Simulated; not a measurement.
# Pt2As4, PBE: a self-consistent calculation at fixed positions

Program: an electronic-structure code (development build), plane waves with its own PAW datasets. The cell is a known structure type with other elements put in, at an estimated volume. It was generated, and needn't be a real material.

## Input

Lengths are in Å, energies in eV and positions fractional. Keys for the starting density, mixing and convergence are left out.

```yaml
crystal:
  lattice:
    - [5.425078, 0.0, 0.0]
    - [0.0, 6.180185, 0.0]
    - [0.0, 0.0, 2.966957]
  atoms:
    - { symbol: Pt, position: [0.0, 0.0, 0.0] }
    - { symbol: Pt, position: [0.5, 0.5, 0.5] }
    - { symbol: As, position: [0.17, 0.3666, 0.0] }
    - { symbol: As, position: [0.83, 0.6334, 0.0] }
    - { symbol: As, position: [0.67, 0.1334, 0.5] }
    - { symbol: As, position: [0.33, 0.8666, 0.5] }
kpoints:
  mp_grid: { grid: [4, 3, 6], shift: [0.0, 0.5, 0.5] }
magnetization:
  spin_polarized: false
scf:
  occupations: { method: fermi_dirac }
  lower_state_search: "off"
hamiltonian:
  pseudopotentials: { kind: paw }
  xc: pbe
basis:
  ecutwfc: 420
```

## Result

- Free energy: -44470.9411 eV per cell, -7411.8235 eV per atom (its zero depends on the PAW datasets)
- Energy extrapolated to zero smearing: -44470.8978 eV per cell
- Valence electrons: 96
- k-points at the start of the run: 18
- Spin: not polarised

Electrons near each atom are the smooth valence density's integral over a sphere (radii in Å: Pt 1.40, As 1.40). The spheres may overlap, only waves up to 11 Å⁻¹ are summed, and the values aren't ionic charges.

| Atom | Electrons |
|---|---|
| Pt 1 | 17.42 |
| Pt 2 | 17.42 |
| As 3 | 14.36 |
| As 4 | 14.36 |
| As 5 | 14.36 |
| As 6 | 14.36 |

Long-wave Fourier components of the smooth valence density, as its integral over the cell times exp(-iG·r), in electrons:

| h k l | d, Å | Re | Im |
|---|---|---|---|
| 1 1 0 | 4.077 | 11.8 | 0.00 |
| 1 -1 0 | 4.077 | 11.8 | 0.00 |
| 0 2 0 | 3.090 | 18.0 | 0.00 |
| 2 0 0 | 2.712 | -0.39 | 0.00 |
| 1 2 0 | 2.685 | 32.3 | 0.00 |
| 1 -2 0 | 2.685 | -32.3 | 0.00 |
| 0 1 1 | 2.675 | -5.47 | 0.00 |
| 0 1 -1 | 2.675 | -5.47 | 0.00 |
| 1 0 1 | 2.603 | 36.2 | 0.00 |
| 1 0 -1 | 2.603 | 36.2 | 0.00 |
| 2 1 0 | 2.484 | -22.0 | 0.00 |
| 2 -1 0 | 2.484 | 22.0 | 0.00 |
| 1 1 1 | 2.399 | -22.1 | 0.00 |
| 1 1 -1 | 2.399 | -22.1 | 0.00 |

This state isn't known to be the ground state.
